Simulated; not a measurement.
# SiAg3, a composed functional: a self-consistent calculation at fixed positions

Program: an electronic-structure code (development build), plane waves with its own PAW datasets. The cell is a known structure type with other elements put in, at an estimated volume, with no exact symmetry. It was generated, and needn't be a real material.

## Input

Lengths are in Å, energies in eV and positions fractional. Keys for the starting density, mixing and convergence are left out.

```yaml
crystal:
  lattice:
    - [2.77266279, -0.02261765, -0.00111545]
    - [-0.0363016, 4.60979953, -0.02404071]
    - [-0.00193439, -0.02596199, 4.84022803]
  atoms:
    - { symbol: Si, position: [0.031671, 0.998799, 0.985332] }
    - { symbol: Ag, position: [0.480409, 0.952636, 0.423915] }
    - { symbol: Ag, position: [0.929713, 0.51161, 0.669951] }
    - { symbol: Ag, position: [0.548996, 0.526723, 0.146596] }
kpoints:
  mp_grid: { grid: [6, 4, 4], shift: [0.0, 0.5, 0.5] }
magnetization:
  spin_polarized: false
scf:
  occupations: { method: fermi_dirac, width: 0.0171 }
  lower_state_search: "off"
hamiltonian:
  pseudopotentials: { kind: paw }
  xc: { exchange: r2scan, correlation: pbe }
basis:
  ecutwfc: 500
```

## Result

- Free energy: -23447.7114 eV per cell, -5861.9278 eV per atom (its zero depends on the PAW datasets)
- Energy extrapolated to zero smearing: -23447.7103 eV per cell
- Valence electrons: 61
- k-points at the start of the run: 48
- Spin: not polarised

Electrons near each atom are the smooth valence density's integral over a sphere (radii in Å: Si 1.40, Ag 1.40). The spheres may overlap, only waves up to 11 Å⁻¹ are summed, and the values aren't ionic charges.

| Atom | Electrons |
|---|---|
| Si 1 | 3.36 |
| Ag 2 | 18.41 |
| Ag 3 | 18.29 |
| Ag 4 | 18.44 |

Long-wave Fourier components of the smooth valence density, as its integral over the cell times exp(-iG·r), in electrons:

| h k l | d, Å | Re | Im |
|---|---|---|---|
| 0 0 1 | 4.840 | -9.82 | -5.86 |
| 0 1 0 | 4.609 | -13.9 | 8.43 |
| 0 1 -1 | 3.356 | -14.5 | 4.42 |
| 0 1 1 | 3.320 | -8.89 | -9.65 |
| 1 0 0 | 2.772 | -11.6 | 7.06 |
| 0 0 2 | 2.420 | -2.04 | -10.3 |
| 1 0 -1 | 2.407 | 0.97 | -20.2 |
| 1 0 1 | 2.405 | -2.99 | 21.8 |
| 1 -1 0 | 2.393 | -8.59 | -4.82 |
| 1 1 0 | 2.359 | -9.46 | -12.6 |
| 0 2 0 | 2.305 | 27.7 | 0.84 |
| 0 1 -2 | 2.152 | 12.6 | -22.9 |
| 1 -1 1 | 2.149 | 21.2 | -10.1 |
| 1 -1 -1 | 2.141 | 13.7 | 9.95 |

This state isn't known to be the ground state.
